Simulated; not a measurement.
# Tl, a composed functional: a self-consistent calculation at fixed positions

Program: an electronic-structure code (development build), plane waves with its own PAW datasets. The system is an isolated atom, molecule or cluster in a periodic box.

## Input

Lengths are in Å, energies in eV and positions fractional. Keys for the starting density, mixing and convergence are left out.

```yaml
crystal:
  lattice:
    - [9.227298, 0.0, 0.0]
    - [0.0, 10.244623, 0.0]
    - [0.0, 0.0, 8.750503]
  atoms:
    - { symbol: Tl, position: [0.238036, 0.62675, 0.209404] }
kpoints:
  mp_grid: { grid: [1, 1, 1], shift: [0.0, 0.0, 0.0] }
magnetization:
  spin_polarized: false
scf:
  occupations: { method: methfessel_paxton, width: 0.0414 }
  lower_state_search: "off"
hamiltonian:
  pseudopotentials: { kind: paw }
  xc: { exchange: r2scan, correlation: pbesol }
basis:
  ecutwfc: 500
```

## Result

- Free energy: -11470.2910 eV per cell, -11470.2910 eV per atom (its zero depends on the PAW datasets)
- Energy extrapolated to zero smearing: -11470.2881 eV per cell
- Valence electrons: 13
- k-points at the start of the run: 1
- Spin: not polarised

Electrons near each atom are the smooth valence density's integral over a sphere (radii in Å: Tl 1.40). The spheres may overlap, only waves up to 11 Å⁻¹ are summed, and the values aren't ionic charges.

| Atom | Electrons |
|---|---|
| Tl 1 | 11.14 |

Long-wave Fourier components of the smooth valence density, as its integral over the cell times exp(-iG·r), in electrons:

| h k l | d, Å | Re | Im |
|---|---|---|---|
| 0 1 0 | 10.245 | -8.36 | 8.55 |
| 1 0 0 | 9.227 | 0.91 | -12.0 |
| 0 0 1 | 8.751 | 3.02 | -11.6 |
| 1 1 0 | 6.856 | 7.38 | 8.39 |
| 1 -1 0 | 6.856 | -8.55 | 7.19 |
| 0 1 1 | 6.654 | 5.72 | 9.51 |
| 0 1 -1 | 6.654 | -9.63 | -5.51 |
| 1 0 1 | 6.349 | -10.6 | -3.62 |
| 1 0 -1 | 6.349 | 11.0 | -2.00 |
| 1 1 1 | 5.397 | 9.29 | -4.67 |
| 1 1 -1 | 5.397 | -5.82 | 8.62 |
| 1 -1 1 | 5.397 | 4.47 | 9.39 |
| 1 -1 -1 | 5.397 | -8.48 | -6.01 |
| 0 2 0 | 5.122 | -0.21 | -9.69 |

A later search on this cell and these settings reached a state 1.7 meV per atom lower, so the state above isn't the ground state.
